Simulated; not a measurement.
# Cl8Ge4, a composed functional: a self-consistent calculation at fixed positions

Program: an electronic-structure code (development build), plane waves with its own PAW datasets. The cell is a slab in vacuum. It was generated, and needn't be a real material.

## Input

Lengths are in Å, energies in eV and positions fractional. Keys for the starting density, mixing and convergence are left out.

```yaml
crystal:
  lattice:
    - [8.792693, 0.0, 0.0]
    - [0.107505, 4.194612, 0.0]
    - [0.0, 0.0, 23.59865362]
  atoms:
    - { symbol: Cl, position: [0.839764, 0.275034, 0.48127175] }
    - { symbol: Cl, position: [0.169173, 0.740862, 0.46618214] }
    - { symbol: Cl, position: [0.667477, 0.251966, 0.63980996] }
    - { symbol: Cl, position: [0.350636, 0.770174, 0.6252282] }
    - { symbol: Cl, position: [0.074906, 0.265745, 0.36019004] }
    - { symbol: Cl, position: [0.93724, 0.739958, 0.58947313] }
    - { symbol: Cl, position: [0.431766, 0.265286, 0.52121307] }
    - { symbol: Cl, position: [0.574329, 0.727591, 0.42904654] }
    - { symbol: Ge, position: [0.098223, 0.265134, 0.54866331] }
    - { symbol: Ge, position: [0.934292, 0.739172, 0.39640343] }
    - { symbol: Ge, position: [0.434485, 0.230052, 0.38994443] }
    - { symbol: Ge, position: [0.576922, 0.743565, 0.55989663] }
kpoints:
  mp_grid: { grid: [2, 4, 1], shift: [0.0, 0.5, 0.0] }
magnetization:
  spin_polarized: false
scf:
  occupations: { method: fermi_dirac, width: 0.0875 }
  lower_state_search: "off"
hamiltonian:
  pseudopotentials: { kind: paw }
  xc: { exchange: { slater: 0.39, rpbe: 0.61 }, correlation: lda }
efield:
  axis: 3
  dipole_correction: true
  amplitude: -0.117
basis:
  ecutwfc: 420
```

## Result

- Free energy: -25795.6316 eV per cell, -2149.6360 eV per atom (its zero depends on the PAW datasets)
- Energy extrapolated to zero smearing: -25795.5636 eV per cell
- Valence electrons: 112
- k-points at the start of the run: 4
- Spin: not polarised

Electrons near each atom are the smooth valence density's integral over a sphere (radii in Å: Cl 1.28, Ge 1.40). The spheres may overlap, only waves up to 11 Å⁻¹ are summed, and the values aren't ionic charges.

| Atom | Electrons |
|---|---|
| Cl 1 | 6.15 |
| Cl 2 | 6.17 |
| Cl 3 | 6.05 |
| Cl 4 | 6.11 |
| Cl 5 | 6.20 |
| Cl 6 | 6.12 |
| Cl 7 | 6.20 |
| Cl 8 | 6.16 |
| Ge 9 | 12.22 |
| Ge 10 | 12.34 |
| Ge 11 | 12.28 |
| Ge 12 | 12.36 |

Long-wave Fourier components of the smooth valence density, as the integral over the cell of the density times exp(-iG·r), in electrons:

| h k l | d, Å | Re | Im |
|---|---|---|---|
| 0 0 1 | 23.599 | -94.1 | -3.50 |
| 0 0 2 | 11.799 | 50.6 | 4.14 |
| 1 0 0 | 8.790 | -1.22 | -1.45 |
| 1 0 1 | 8.237 | -2.48 | -5.17 |
| 1 0 -1 | 8.237 | 4.10 | 7.91 |
| 0 0 3 | 7.866 | -4.36 | -0.30 |
| 1 0 2 | 7.049 | 3.59 | 6.55 |
| 1 0 -2 | 7.049 | -3.03 | -9.09 |
| 0 0 4 | 5.900 | -24.4 | -7.51 |
| 1 0 3 | 5.862 | -1.36 | -1.84 |
| 1 0 -3 | 5.862 | -1.85 | 4.73 |
| 1 0 4 | 4.899 | -2.04 | -4.79 |
| 1 0 -4 | 4.899 | 7.16 | 0.50 |
| 0 0 5 | 4.720 | 29.5 | 16.7 |

This state isn't known to be the ground state.
